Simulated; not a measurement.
# Pb4Mg8, a composed functional: a self-consistent calculation at fixed positions

Program: an electronic-structure code (development build), plane waves with its own PAW datasets. The cell is strained, with displaced atoms. It was generated, and needn't be a real material.

## Input

Lengths are in Å, energies in eV and positions fractional. Keys for the starting density, mixing and convergence are left out.

```yaml
crystal:
  lattice:
    - [-6.724591, 0.062164, -0.051687]
    - [0.051687, -0.030476, 6.748696]
    - [3.325976, 6.751819, 3.369715]
  atoms:
    - { symbol: Pb, position: [0.986518, 0.995963, 0.99146] }
    - { symbol: Pb, position: [0.498845, 0.482283, 0.017867] }
    - { symbol: Pb, position: [0.722999, 0.74777, 0.485103] }
    - { symbol: Pb, position: [0.261615, 0.268525, 0.498417] }
    - { symbol: Mg, position: [0.880254, 0.119011, 0.257813] }
    - { symbol: Mg, position: [0.376165, 0.629404, 0.243877] }
    - { symbol: Mg, position: [0.621442, 0.883174, 0.752625] }
    - { symbol: Mg, position: [0.127144, 0.373501, 0.753412] }
    - { symbol: Mg, position: [0.622704, 0.376681, 0.760807] }
    - { symbol: Mg, position: [0.133644, 0.861875, 0.757362] }
    - { symbol: Mg, position: [0.856875, 0.596502, 0.257598] }
    - { symbol: Mg, position: [0.380042, 0.121779, 0.232763] }
kpoints:
  mp_grid: { grid: [3, 3, 3], shift: [0.0, 0.0, 0.5] }
magnetization:
  spin_polarized: false
scf:
  occupations: { method: gaussian, width: 0.0111 }
  lower_state_search: "off"
hamiltonian:
  pseudopotentials: { kind: paw }
  xc: { exchange: { rpw86: 0.77, b88: 0.23 }, correlation: pbe }
basis:
  ecutwfc: 420
```

## Result

- Free energy: -63379.7021 eV per cell, -5281.6418 eV per atom (its zero depends on the PAW datasets)
- Energy extrapolated to zero smearing: -63379.7021 eV per cell
- Valence electrons: 136
- k-points at the start of the run: 14
- Spin: not polarised

Electrons near each atom are the smooth valence density's integral over a sphere (radii in Å: Pb 1.40, Mg 1.40). The spheres may overlap, only waves up to 11 Å⁻¹ are summed, and the values aren't ionic charges.

| Atom | Electrons |
|---|---|
| Pb 1 | 12.30 |
| Pb 2 | 12.37 |
| Pb 3 | 12.32 |
| Pb 4 | 12.29 |
| Mg 5 | 8.87 |
| Mg 6 | 8.98 |
| Mg 7 | 8.88 |
| Mg 8 | 8.89 |
| Mg 9 | 8.91 |
| Mg 10 | 8.84 |
| Mg 11 | 8.92 |
| Mg 12 | 8.94 |

Long-wave Fourier components of the smooth valence density, as the integral over the cell of the density times exp(-iG·r), in electrons:

| h k l | d, Å | Re | Im |
|---|---|---|---|
| 0 0 1 | 6.797 | 1.76 | -1.94 |
| 1 0 0 | 6.071 | -4.37 | 0.84 |
| 0 1 0 | 6.066 | -2.19 | -1.45 |
| 0 1 1 | 6.023 | 1.99 | 0.74 |
| 1 0 -1 | 5.983 | -1.08 | -2.61 |
| 1 -1 -1 | 4.799 | -0.04 | -1.32 |
| 1 1 0 | 4.727 | 0.58 | 0.47 |
| 1 -1 0 | 3.957 | 36.6 | 1.55 |
| 1 1 1 | 3.893 | 34.5 | 2.25 |
| 1 -1 -2 | 3.885 | 39.6 | 0.28 |
| 1 1 -1 | 3.869 | 40.3 | 2.20 |
| 1 0 1 | 3.790 | 2.74 | 1.40 |
| 0 1 -1 | 3.777 | 1.61 | -3.09 |
| 0 1 2 | 3.747 | -2.44 | 1.27 |

This state isn't known to be the ground state.
